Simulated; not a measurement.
# O3ZnN, r2SCAN: a self-consistent calculation at fixed positions

Program: an electronic-structure code (development build), plane waves with its own PAW datasets. The cell is a known structure type with other elements put in, at an estimated volume, with no exact symmetry. It was generated, and needn't be a real material.

## Input

Lengths are in Å, energies in eV and positions fractional. Keys for the starting density, mixing and convergence are left out.

```yaml
crystal:
  lattice:
    - [3.45177787, -0.07960677, 0.03742424]
    - [-0.07960677, 3.64767852, -0.08820492]
    - [0.03742424, -0.08820492, 3.63300808]
  atoms:
    - { symbol: O, position: [0.95753, 0.532179, 0.475875] }
    - { symbol: O, position: [0.536491, 0.013776, 0.485616] }
    - { symbol: O, position: [0.495411, 0.524968, 0.992036] }
    - { symbol: Zn, position: [0.986629, 0.035094, 0.974859] }
    - { symbol: "N", position: [0.539432, 0.482847, 0.502385] }
kpoints:
  mp_grid: { grid: [5, 5, 5], shift: [0.0, 0.5, 0.5] }
magnetization:
  spin_polarized: false
scf:
  occupations: { method: fermi_dirac }
  lower_state_search: "off"
hamiltonian:
  pseudopotentials: { kind: paw }
  xc: r2scan
basis:
  ecutwfc: 500
```

## Result

- Free energy: -5404.8770 eV per cell, -1080.9754 eV per atom (its zero depends on the PAW datasets)
- Energy extrapolated to zero smearing: -5404.8397 eV per cell
- Valence electrons: 35
- k-points at the start of the run: 63
- Spin: not polarised

Electrons near each atom are the smooth valence density's integral over a sphere (radii in Å: O 0.95, Zn 1.40, N 1.02). The spheres may overlap, only waves up to 11 Å⁻¹ are summed, and the values aren't ionic charges.

| Atom | Electrons |
|---|---|
| O 1 | 5.68 |
| O 2 | 5.50 |
| O 3 | 5.47 |
| Zn 4 | 10.64 |
| N 5 | 4.74 |

Long-wave Fourier components of the smooth valence density, as its integral over the cell times exp(-iG·r), in electrons:

| h k l | d, Å | Re | Im |
|---|---|---|---|
| 0 1 0 | 3.642 | 0.73 | -1.03 |
| 0 0 1 | 3.629 | 0.76 | 0.55 |
| 1 0 0 | 3.449 | 0.83 | 3.69 |
| 0 1 -1 | 2.634 | 5.75 | -2.41 |
| 1 -1 0 | 2.561 | 6.15 | 1.01 |
| 1 0 1 | 2.525 | 6.24 | -1.15 |
| 0 1 1 | 2.511 | 6.21 | -0.05 |
| 1 0 -1 | 2.476 | 5.90 | -2.57 |
| 1 1 0 | 2.451 | 6.17 | -0.80 |
| 1 -1 1 | 2.142 | 13.1 | 6.20 |
| 1 1 -1 | 2.048 | 13.2 | -3.76 |
| 1 -1 -1 | 2.047 | 13.6 | 2.21 |
| 1 1 1 | 2.014 | 13.4 | 0.11 |
| 0 2 0 | 1.821 | 14.4 | -4.47 |

This state isn't known to be the ground state.
